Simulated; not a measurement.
# Pt4LuCd, r2SCAN: a self-consistent calculation at fixed positions

Program: an electronic-structure code (development build), plane waves with its own PAW datasets. The cell is a known structure type with other elements put in, then strained and with its atoms displaced. It was generated, and needn't be a real material.

## Input

Lengths are in Å, energies in eV and positions fractional. Keys for the starting density, mixing and convergence are left out.

```yaml
crystal:
  lattice:
    - [0.042478, 3.758656, 3.700021]
    - [3.724854, 0.043987, 3.698512]
    - [3.729672, 3.761965, 0.039169]
  atoms:
    - { symbol: Pt, position: [0.623756, 0.64127, 0.606665] }
    - { symbol: Pt, position: [0.136132, 0.609782, 0.651963] }
    - { symbol: Pt, position: [0.598317, 0.64268, 0.104867] }
    - { symbol: Pt, position: [0.66917, 0.147207, 0.579385] }
    - { symbol: Lu, position: [0.291934, 0.253118, 0.225186] }
    - { symbol: Cd, position: [0.021578, 0.011556, 0.974157] }
kpoints:
  mp_grid: { grid: [4, 4, 4], shift: [0.0, 0.0, 0.0] }
magnetization:
  spin_polarized: false
scf:
  occupations: { method: fermi_dirac, width: 0.0791 }
  lower_state_search: "off"
hamiltonian:
  pseudopotentials: { kind: paw }
  xc: r2scan
basis:
  ecutwfc: 500
```

## Result

- Free energy: -73163.6859 eV per cell, -12193.9477 eV per atom (its zero depends on the PAW datasets)
- Energy extrapolated to zero smearing: -73163.6621 eV per cell
- Valence electrons: 117
- k-points at the start of the run: 36
- Spin: not polarised

Electrons near each atom are the smooth valence density's integral over a sphere (radii in Å: Pt 1.40, Lu 1.40, Cd 1.40). The spheres may overlap, only waves up to 11 Å⁻¹ are summed, and the values aren't ionic charges.

| Atom | Electrons |
|---|---|
| Pt 1 | 17.31 |
| Pt 2 | 17.31 |
| Pt 3 | 17.32 |
| Pt 4 | 17.31 |
| Lu 5 | 22.89 |
| Cd 6 | 18.78 |

Long-wave Fourier components of the smooth valence density, as its integral over the cell times exp(-iG·r), in electrons:

| h k l | d, Å | Re | Im |
|---|---|---|---|
| 1 1 1 | 4.330 | -1.76 | 1.09 |
| 0 0 1 | 4.269 | -1.06 | 0.73 |
| 1 0 0 | 4.264 | -8.16 | -2.29 |
| 0 1 0 | 4.262 | -4.10 | -2.03 |
| 1 0 1 | 3.738 | -2.81 | 1.64 |
| 0 1 1 | 3.706 | -6.68 | -1.35 |
| 1 1 0 | 3.679 | 0.90 | 1.18 |
| 1 1 2 | 2.648 | 27.9 | -3.83 |
| 2 1 1 | 2.636 | 25.4 | -6.97 |
| 1 2 1 | 2.624 | 27.9 | -0.19 |
| 1 -1 0 | 2.615 | 27.1 | 1.96 |
| 0 1 -1 | 2.608 | 27.7 | 1.01 |
| 1 0 -1 | 2.598 | 24.3 | -17.3 |
| 2 1 2 | 2.266 | 19.4 | -22.0 |

This state isn't known to be the ground state.
